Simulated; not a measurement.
# EuClO6K2, a composed functional: a self-consistent calculation at fixed positions

Program: an electronic-structure code (development build), plane waves with its own PAW datasets. The cell is a known structure type with other elements put in, then strained and with its atoms displaced. It was generated, and needn't be a real material.

## Input

Lengths are in Å, energies in eV and positions fractional. Keys for the starting density, mixing and convergence are left out.

```yaml
crystal:
  lattice:
    - [0.071982, 4.207876, 4.192923]
    - [4.257025, 0.038774, 4.226131]
    - [4.25671, 4.240768, 0.039089]
  atoms:
    - { symbol: Eu, position: [0.492357, 0.503287, 0.497004] }
    - { symbol: Cl, position: [0.989326, 0.002476, 0.001918] }
    - { symbol: O, position: [0.75008, 0.260035, 0.249702] }
    - { symbol: O, position: [0.249355, 0.749114, 0.248666] }
    - { symbol: O, position: [0.23845, 0.756107, 0.760679] }
    - { symbol: O, position: [0.746025, 0.239976, 0.766001] }
    - { symbol: O, position: [0.247572, 0.251379, 0.745488] }
    - { symbol: O, position: [0.748691, 0.742246, 0.247601] }
    - { symbol: K, position: [0.248202, 0.248834, 0.243737] }
    - { symbol: K, position: [0.753393, 0.7415, 0.757179] }
kpoints:
  mp_grid: { grid: [4, 4, 4], shift: [0.5, 0.0, 0.5] }
magnetization:
  spin_polarized: false
scf:
  occupations: { method: fermi_dirac }
  lower_state_search: "off"
hamiltonian:
  pseudopotentials: { kind: paw }
  xc: { exchange: r2scan, correlation: pbesol }
basis:
  ecutwfc: 500
```

## Result

- Free energy: -16374.4352 eV per cell, -1637.4435 eV per atom (its zero depends on the PAW datasets)
- Energy extrapolated to zero smearing: -16374.3412 eV per cell
- Valence electrons: 78
- k-points at the start of the run: 32
- Spin: not polarised

Electrons near each atom are the smooth valence density's integral over a sphere (radii in Å: Eu 1.40, Cl 1.28, O 0.95, K 1.40). The spheres may overlap, only waves up to 11 Å⁻¹ are summed, and the values aren't ionic charges.

| Atom | Electrons |
|---|---|
| Eu 1 | 15.27 |
| Cl 2 | 5.92 |
| O 3 | 5.54 |
| O 4 | 5.54 |
| O 5 | 5.50 |
| O 6 | 5.51 |
| O 7 | 5.53 |
| O 8 | 5.53 |
| K 9 | 7.84 |
| K 10 | 7.84 |

Long-wave Fourier components of the smooth valence density, as its integral over the cell times exp(-iG·r), in electrons:

| h k l | d, Å | Re | Im |
|---|---|---|---|
| 1 1 1 | 4.913 | -8.77 | -0.45 |
| 0 1 0 | 4.854 | -8.51 | 0.19 |
| 0 0 1 | 4.853 | -6.57 | -0.37 |
| 1 0 0 | 4.803 | -7.48 | -0.29 |
| 0 1 1 | 4.220 | 14.1 | 0.69 |
| 1 0 1 | 4.205 | 14.1 | 1.88 |
| 1 1 0 | 4.189 | 14.0 | 0.25 |
| 1 1 2 | 3.004 | 13.7 | 2.68 |
| 1 2 1 | 2.999 | 13.7 | 1.40 |
| 2 1 1 | 2.970 | 13.4 | 0.56 |
| 0 1 -1 | 2.966 | 13.5 | -0.91 |
| 1 -1 0 | 2.954 | 13.4 | -0.11 |
| 1 0 -1 | 2.948 | 13.4 | 0.51 |
| 1 2 2 | 2.567 | -5.22 | -0.38 |

This state isn't known to be the ground state.
